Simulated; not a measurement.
# S2C6N6, a composed functional: a self-consistent calculation at fixed positions

Program: an electronic-structure code (development build), plane waves with its own PAW datasets. The cell is a known structure type with other elements put in, at an estimated volume. It was generated, and needn't be a real material.

## Input

Lengths are in Å, energies in eV and positions fractional. Keys for the starting density, mixing and convergence are left out.

```yaml
crystal:
  lattice:
    - [4.580658, 3.439232, 0.0]
    - [4.580658, -3.439232, 0.0]
    - [1.727162, 0.0, -8.72281]
  atoms:
    - { symbol: S, position: [0.2904, 0.2904, 0.7384] }
    - { symbol: S, position: [0.7096, 0.7096, 0.2616] }
    - { symbol: C, position: [0.439, 0.019, 0.638] }
    - { symbol: C, position: [0.981, 0.561, 0.362] }
    - { symbol: "N", position: [0.379, 0.987, 0.051] }
    - { symbol: "N", position: [0.013, 0.621, 0.949] }
    - { symbol: C, position: [0.99, 0.236, 0.745] }
    - { symbol: C, position: [0.764, 0.01, 0.255] }
    - { symbol: "N", position: [0.795, 0.221, 0.755] }
    - { symbol: "N", position: [0.779, 0.205, 0.245] }
    - { symbol: "N", position: [0.515, 0.861, 0.557] }
    - { symbol: "N", position: [0.139, 0.485, 0.443] }
    - { symbol: C, position: [0.348, 0.078, 0.93] }
    - { symbol: C, position: [0.922, 0.652, 0.07] }
kpoints:
  mp_grid: { grid: [4, 4, 2], shift: [0.0, 0.0, 0.0] }
magnetization:
  spin_polarized: false
scf:
  occupations: { method: fermi_dirac }
  lower_state_search: "off"
hamiltonian:
  pseudopotentials: { kind: paw }
  xc: { exchange: r2scan, correlation: pbe }
basis:
  ecutwfc: 500
```

## Result

- Free energy: -5612.9651 eV per cell, -400.9261 eV per atom (its zero depends on the PAW datasets)
- Energy extrapolated to zero smearing: -5612.8713 eV per cell
- Valence electrons: 66
- k-points at the start of the run: 14
- Spin: not polarised

Electrons near each atom are the smooth valence density's integral over a sphere (radii in Å: S 1.32, C 1.06, N 1.02). The spheres may overlap, only waves up to 11 Å⁻¹ are summed, and the values aren't ionic charges.

| Atom | Electrons |
|---|---|
| S 1 | 5.56 |
| S 2 | 5.56 |
| C 3 | 4.58 |
| C 4 | 4.58 |
| N 5 | 5.32 |
| N 6 | 5.32 |
| C 7 | 4.79 |
| C 8 | 4.79 |
| N 9 | 5.33 |
| N 10 | 5.33 |
| N 11 | 5.17 |
| N 12 | 5.17 |
| C 13 | 4.73 |
| C 14 | 4.73 |

Long-wave Fourier components of the smooth valence density, as its integral over the cell times exp(-iG·r), in electrons:

| h k l | d, Å | Re | Im |
|---|---|---|---|
| 0 0 1 | 8.723 | 1.37 | 0.00 |
| 0 1 0 | 5.462 | 4.19 | -3.63 |
| 1 0 0 | 5.462 | 4.19 | 3.63 |
| 0 1 1 | 4.897 | 15.0 | 4.12 |
| 1 0 1 | 4.897 | 15.0 | -4.12 |
| 1 1 0 | 4.493 | -20.2 | 0.00 |
| 0 1 -1 | 4.402 | -7.46 | -2.45 |
| 1 0 -1 | 4.402 | -7.46 | 2.45 |
| 0 0 2 | 4.361 | -5.69 | 0.00 |
| 1 1 1 | 4.354 | 5.16 | 0.00 |
| 1 1 -1 | 3.712 | -5.08 | 0.00 |
| 0 1 2 | 3.623 | -1.68 | 5.08 |
| 1 0 2 | 3.623 | -1.68 | -5.08 |
| 1 1 2 | 3.486 | -19.4 | 0.00 |

This state isn't known to be the ground state.
